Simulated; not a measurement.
# Nd2S2Re, r2SCAN: a self-consistent calculation at fixed positions

Program: an electronic-structure code (development build), plane waves with its own PAW datasets. The cell is a known structure type with other elements put in, at an estimated volume. It was generated, and needn't be a real material.

## Input

Lengths are in Å, energies in eV and positions fractional. Keys for the starting density, mixing and convergence are left out.

```yaml
crystal:
  lattice:
    - [4.409483, 0.0, 0.0]
    - [-2.204742, 3.818728, 0.0]
    - [0.0, 0.0, 7.359723]
  atoms:
    - { symbol: Nd, position: [0.3333, 0.6667, 0.26589] }
    - { symbol: Nd, position: [0.6667, 0.3333, 0.73411] }
    - { symbol: S, position: [0.3333, 0.6667, 0.63633] }
    - { symbol: S, position: [0.6667, 0.3333, 0.36367] }
    - { symbol: Re, position: [0.0, 0.0, 0.0] }
kpoints:
  mp_grid: { grid: [5, 5, 3], shift: [0.0, 0.0, 0.5] }
magnetization:
  spin_polarized: false
scf:
  occupations: { method: cold, width: 0.01 }
  lower_state_search: standard
hamiltonian:
  pseudopotentials: { kind: paw }
  xc: r2scan
basis:
  ecutwfc: 500
```

## Result

- Free energy: -27379.4485 eV per cell, -5475.8897 eV per atom (its zero depends on the PAW datasets)
- Energy extrapolated to zero smearing: -27379.4486 eV per cell
- Valence electrons: 55
- k-points at the start of the run: 24
- Spin: not polarised

Electrons near each atom are the smooth valence density's integral over a sphere (radii in Å: Nd 1.40, S 1.32, Re 1.40). The spheres may overlap, only waves up to 11 Å⁻¹ are summed, and the values aren't ionic charges.

| Atom | Electrons |
|---|---|
| Nd 1 | 11.61 |
| Nd 2 | 11.61 |
| S 3 | 5.52 |
| S 4 | 5.52 |
| Re 5 | 13.29 |

Long-wave Fourier components of the smooth valence density, as its integral over the cell times exp(-iG·r), in electrons:

| h k l | d, Å | Re | Im |
|---|---|---|---|
| 0 0 1 | 7.360 | 4.20 | 0.00 |
| 0 1 0 | 3.819 | -1.92 | 0.00 |
| 1 0 0 | 3.819 | -1.92 | 0.00 |
| 1 -1 0 | 3.819 | -1.93 | 0.00 |
| 0 0 2 | 3.680 | -7.06 | 0.00 |
| 0 1 1 | 3.390 | 20.8 | 0.00 |
| 0 1 -1 | 3.390 | 3.41 | 0.00 |
| 1 0 1 | 3.390 | 3.41 | 0.00 |
| 1 0 -1 | 3.390 | 20.8 | 0.00 |
| 1 -1 1 | 3.390 | 20.8 | 0.00 |
| 1 -1 -1 | 3.390 | 3.41 | 0.00 |
| 0 1 2 | 2.650 | 14.5 | 0.00 |
| 0 1 -2 | 2.650 | 11.0 | 0.00 |
| 1 0 2 | 2.650 | 11.0 | 0.00 |

This state isn't known to be the ground state.
